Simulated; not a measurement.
# Cu2F4, PBE: a self-consistent calculation at fixed positions

Program: an electronic-structure code (development build), plane waves with its own PAW datasets. The cell is a known structure type with other elements put in, at an estimated volume. It was generated, and needn't be a real material.

## Input

Lengths are in Å, energies in eV and positions fractional. Keys for the starting density, mixing and convergence are left out.

```yaml
crystal:
  lattice:
    - [4.68732351, 0.0, 0.0]
    - [0.0, 4.68732351, 0.0]
    - [0.0, 0.0, 3.08121997]
  atoms:
    - { symbol: Cu, position: [0.0, 0.0, 0.0], spin: 1.0 }
    - { symbol: Cu, position: [0.5, 0.5, 0.5], spin: -1.0 }
    - { symbol: F, position: [0.304, 0.304, 0.0] }
    - { symbol: F, position: [0.696, 0.696, 0.0] }
    - { symbol: F, position: [0.804, 0.196, 0.5] }
    - { symbol: F, position: [0.196, 0.804, 0.5] }
kpoints:
  mp_grid: { grid: [4, 4, 6], shift: [0.0, 0.0, 0.5] }
magnetization:
  spin_polarized: true
scf:
  occupations: { method: fermi_dirac }
hamiltonian:
  pseudopotentials: { kind: paw }
  xc: pbe
basis:
  ecutwfc: 420
```

## Result

- Free energy: -16481.6715 eV per cell, -2746.9453 eV per atom (its zero depends on the PAW datasets)
- Energy extrapolated to zero smearing: -16481.6263 eV per cell
- Valence electrons: 66
- k-points at the start of the run: 21
- Spin: collinear
- Total spin moment of the cell: about -2.0 μB

Electrons near each atom are the smooth valence density's integral over a sphere (radii in Å: Cu 1.40, F 0.96). The spheres may overlap, only waves up to 11 Å⁻¹ are summed, and the values aren't ionic charges. The spin moments are the program's own, from other spheres that don't overlap.

| Atom | Electrons | Spin moment, μB |
|---|---|---|
| Cu 1 | 18.80 | -0.73 |
| Cu 2 | 18.80 | -0.74 |
| F 3 | 6.71 | -0.13 |
| F 4 | 6.71 | -0.13 |
| F 5 | 6.72 | -0.13 |
| F 6 | 6.72 | -0.13 |

Long-wave Fourier components of the smooth valence density, as its integral over the cell times exp(-iG·r), in electrons:

| h k l | d, Å | Re | Im |
|---|---|---|---|
| 1 1 0 | 3.314 | 32.4 | 0.00 |
| 1 -1 0 | 3.314 | 32.4 | 0.00 |
| 0 1 1 | 2.575 | 20.2 | 0.00 |
| 0 1 -1 | 2.575 | 20.2 | 0.00 |
| 1 0 1 | 2.575 | 20.2 | 0.00 |
| 1 0 -1 | 2.575 | 20.2 | 0.00 |
| 0 2 0 | 2.344 | 11.1 | 0.00 |
| 2 0 0 | 2.344 | 11.1 | 0.00 |
| 1 1 1 | 2.257 | -16.0 | 0.00 |
| 1 1 -1 | 2.257 | -16.0 | 0.00 |
| 1 -1 1 | 2.257 | 16.0 | 0.00 |
| 1 -1 -1 | 2.257 | 16.0 | 0.00 |
| 1 2 0 | 2.096 | 9.90 | 0.00 |
| 1 -2 0 | 2.096 | -9.91 | 0.00 |

This state isn't known to be the ground state.
